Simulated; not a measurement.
# Si4Tm2O3LaV, r2SCAN: a self-consistent calculation at fixed positions

Program: an electronic-structure code (development build), plane waves with its own PAW datasets. The cell is a stack of two films. It was generated, and needn't be a real material.

## Input

Lengths are in Å, energies in eV and positions fractional. Keys for the starting density, mixing and convergence are left out.

```yaml
crystal:
  lattice:
    - [4.85864, 0.002473, 0.004658]
    - [-0.66, -3.878083, -0.004107]
    - [0.009562, 0.009052, 10.050603]
  atoms:
    - { symbol: Si, position: [0.320634, 0.903271, 0.19812] }
    - { symbol: Si, position: [0.717918, 0.61085, 0.492662] }
    - { symbol: Si, position: [0.191792, 0.345769, 0.097568] }
    - { symbol: Si, position: [0.575595, 0.030105, 0.394641] }
    - { symbol: Tm, position: [0.767218, 0.613572, 0.149833] }
    - { symbol: Tm, position: [0.141615, 0.309927, 0.43759] }
    - { symbol: O, position: [0.110468, 0.582619, 0.899102] }
    - { symbol: O, position: [0.612824, 0.588674, 0.723635] }
    - { symbol: O, position: [0.624176, 0.085054, 0.902782] }
    - { symbol: La, position: [0.114073, 0.075946, 0.721102] }
    - { symbol: V, position: [0.601691, 0.578465, 0.901015] }
kpoints:
  mp_grid: { grid: [4, 5, 2], shift: [0.0, 0.0, 0.0] }
magnetization:
  spin_polarized: false
scf:
  occupations: { method: fermi_dirac, width: 0.08 }
  lower_state_search: standard
hamiltonian:
  pseudopotentials: { kind: paw }
  xc: r2scan
basis:
  ecutwfc: 500
```

## Result

- Free energy: -39288.9551 eV per cell, -3571.7232 eV per atom (its zero depends on the PAW datasets)
- Energy extrapolated to zero smearing: -39288.7508 eV per cell
- Valence electrons: 104
- k-points at the start of the run: 22
- Spin: not polarised

Electrons near each atom are the smooth valence density's integral over a sphere (radii in Å: Si 1.40, Tm 1.40, O 0.95, La 1.40, V 1.40). The spheres may overlap, only waves up to 11 Å⁻¹ are summed, and the values aren't ionic charges.

| Atom | Electrons |
|---|---|
| Si 1 | 3.77 |
| Si 2 | 3.58 |
| Si 3 | 3.63 |
| Si 4 | 3.80 |
| Tm 5 | 21.16 |
| Tm 6 | 21.17 |
| O 7 | 5.56 |
| O 8 | 5.66 |
| O 9 | 5.65 |
| La 10 | 8.09 |
| V 11 | 12.79 |

Long-wave Fourier components of the smooth valence density, as its integral over the cell times exp(-iG·r), in electrons:

| h k l | d, Å | Re | Im |
|---|---|---|---|
| 0 0 1 | 10.051 | 7.11 | -4.62 |
| 0 0 2 | 5.025 | 4.98 | 10.2 |
| 1 0 0 | 4.789 | 4.40 | 8.79 |
| 1 0 1 | 4.326 | -9.88 | 16.3 |
| 1 0 -1 | 4.321 | -18.2 | 32.6 |
| 0 1 0 | 3.878 | -27.0 | 0.03 |
| 0 1 -1 | 3.620 | -9.15 | 16.6 |
| 0 1 1 | 3.616 | -8.75 | 30.3 |
| 1 0 2 | 3.470 | 21.7 | -12.6 |
| 1 0 -2 | 3.464 | -12.3 | -7.93 |
| 0 0 3 | 3.350 | -25.8 | -13.5 |
| 1 -1 0 | 3.297 | 25.4 | -0.36 |
| 1 -1 1 | 3.135 | -7.60 | -19.9 |
| 1 -1 -1 | 3.131 | 0.19 | -17.8 |

This state isn't known to be the ground state.
